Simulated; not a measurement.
# SnRhMn, r2SCAN: a self-consistent calculation at fixed positions

Program: an electronic-structure code (development build), plane waves with its own PAW datasets. The cell is a known structure type with other elements put in, at an estimated volume. It was generated, and needn't be a real material.

## Input

Lengths are in Å, energies in eV and positions fractional. Keys for the starting density, mixing and convergence are left out.

```yaml
crystal:
  lattice:
    - [0.0, 3.087345, 3.087345]
    - [3.087345, 0.0, 3.087345]
    - [3.087345, 3.087345, 0.0]
  atoms:
    - { symbol: Sn, position: [0.0, 0.0, 0.0] }
    - { symbol: Rh, position: [0.25, 0.25, 0.25] }
    - { symbol: Mn, position: [0.5, 0.5, 0.5] }
kpoints:
  mp_grid: { grid: [5, 5, 5], shift: [0.0, 0.0, 0.0] }
magnetization:
  spin_polarized: false
scf:
  occupations: { method: fermi_dirac, width: 0.0296 }
  lower_state_search: "off"
hamiltonian:
  pseudopotentials: { kind: paw }
  xc: r2scan
basis:
  ecutwfc: 500
```

## Result

- Free energy: -16356.3388 eV per cell, -5452.1129 eV per atom (its zero depends on the PAW datasets)
- Energy extrapolated to zero smearing: -16356.3283 eV per cell
- Valence electrons: 46
- k-points at the start of the run: 10
- Spin: not polarised

Electrons near each atom are the smooth valence density's integral over a sphere (radii in Å: Sn 1.40, Rh 1.40, Mn 1.40). The spheres may overlap, only waves up to 11 Å⁻¹ are summed, and the values aren't ionic charges.

| Atom | Electrons |
|---|---|
| Sn 1 | 12.34 |
| Rh 2 | 16.38 |
| Mn 3 | 14.20 |

Long-wave Fourier components of the smooth valence density, as the integral over the cell of the density times exp(-iG·r), in electrons:

| h k l | d, Å | Re | Im |
|---|---|---|---|
| 0 0 1 | 3.565 | -2.09 | -12.2 |
| 0 1 0 | 3.565 | -2.09 | -12.2 |
| 1 0 0 | 3.565 | -2.09 | -12.2 |
| 1 1 1 | 3.565 | -2.09 | 12.2 |
| 0 1 1 | 3.087 | 7.89 | 0.00 |
| 1 0 1 | 3.087 | 7.89 | 0.00 |
| 1 1 0 | 3.087 | 7.89 | 0.00 |
| 0 1 -1 | 2.183 | 21.5 | 0.00 |
| 1 0 -1 | 2.183 | 21.5 | 0.00 |
| 1 1 2 | 2.183 | 21.5 | 0.00 |
| 1 -1 0 | 2.183 | 21.5 | 0.00 |
| 1 2 1 | 2.183 | 21.5 | 0.00 |
| 2 1 1 | 2.183 | 21.5 | 0.00 |
| 0 1 2 | 1.862 | -2.22 | 5.80 |

This state isn't known to be the ground state. Spin polarisation was switched off, and a magnetic state may lie much lower.
